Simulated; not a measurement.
# Fe2B2Tm, r2SCAN +U: a self-consistent calculation at fixed positions

Program: an electronic-structure code (development build), plane waves with its own PAW datasets. The cell is a slab in vacuum. It was generated, and needn't be a real material.

## Input

Lengths are in Å, energies in eV and positions fractional. Keys for the starting density, mixing and convergence are left out.

```yaml
crystal:
  lattice:
    - [3.627816, 0.0, 0.0]
    - [-0.007564, -3.609934, 0.0]
    - [0.0, 0.0, 20.65392246]
  atoms:
    - { symbol: Fe, position: [0.468859, 0.066247, 0.46745351], spin: 2.8 }
    - { symbol: Fe, position: [0.95676, 0.585028, 0.47532714], spin: 2.8 }
    - { symbol: B, position: [0.428704, 0.589264, 0.4115441] }
    - { symbol: B, position: [0.941545, 0.107658, 0.53047756] }
    - { symbol: Tm, position: [0.461413, 0.553631, 0.5884559], spin: 1.4 }
  symmetry: { detect: false, time_reversal: true }
kpoints:
  mp_grid: { grid: [5, 5, 1], shift: [0.5, 0.0, 0.0] }
magnetization:
  spin_polarized: true
scf:
  occupations: { method: fermi_dirac }
hamiltonian:
  pseudopotentials: { kind: paw }
  xc: r2scan
  hubbard:
    projectors: atomic
    sites:
      - { species: Fe, l: d, u_eff: 6.09 }
      - { species: Tm, l: f, u_eff: 3.59 }
efield:
  axis: 3
  dipole_correction: true
basis:
  ecutwfc: 500
```

## Result

- Free energy: -22198.2041 eV per cell, -4439.6408 eV per atom (its zero depends on the PAW datasets)
- Energy extrapolated to zero smearing: -22198.1384 eV per cell
- Valence electrons: 61
- k-points at the start of the run: 13
- Spin: collinear
- Total spin moment of the cell: about 6.3 μB

Electrons near each atom are the smooth valence density's integral over a sphere (radii in Å: Fe 1.40, B 1.15, Tm 1.40). The spheres may overlap, only waves up to 11 Å⁻¹ are summed, and the values aren't ionic charges. The spin moments are the program's own, from other spheres that don't overlap.

| Atom | Electrons | Spin moment, μB |
|---|---|---|
| Fe 1 | 15.88 | 2.60 |
| Fe 2 | 15.94 | 2.57 |
| B 3 | 2.48 | -0.41 |
| B 4 | 2.81 | -0.24 |
| Tm 5 | 20.74 | 1.65 |

Long-wave Fourier components of the smooth valence density, as its integral over the cell times exp(-iG·r), in electrons:

| h k l | d, Å | Re | Im |
|---|---|---|---|
| 0 0 1 | 20.654 | -55.9 | 5.29 |
| 0 0 2 | 10.327 | 42.6 | -7.38 |
| 0 0 3 | 6.885 | -25.5 | 4.59 |
| 0 0 4 | 5.163 | 9.60 | 2.75 |
| 0 0 5 | 4.131 | 1.36 | -12.7 |
| 1 0 0 | 3.628 | -16.7 | -3.25 |
| 0 1 0 | 3.610 | -15.5 | 6.74 |
| 1 0 1 | 3.573 | 15.5 | -4.42 |
| 1 0 -1 | 3.573 | 12.2 | 9.45 |
| 0 1 1 | 3.556 | 10.6 | -13.9 |
| 0 1 -1 | 3.556 | 15.2 | 2.31 |
| 0 0 6 | 3.442 | -6.03 | 22.6 |
| 1 0 2 | 3.423 | -9.04 | 10.9 |
| 1 0 -2 | 3.423 | -3.49 | -12.0 |

This state isn't known to be the ground state. An open f shell has many self-consistent states, and a run often ends in a higher one.
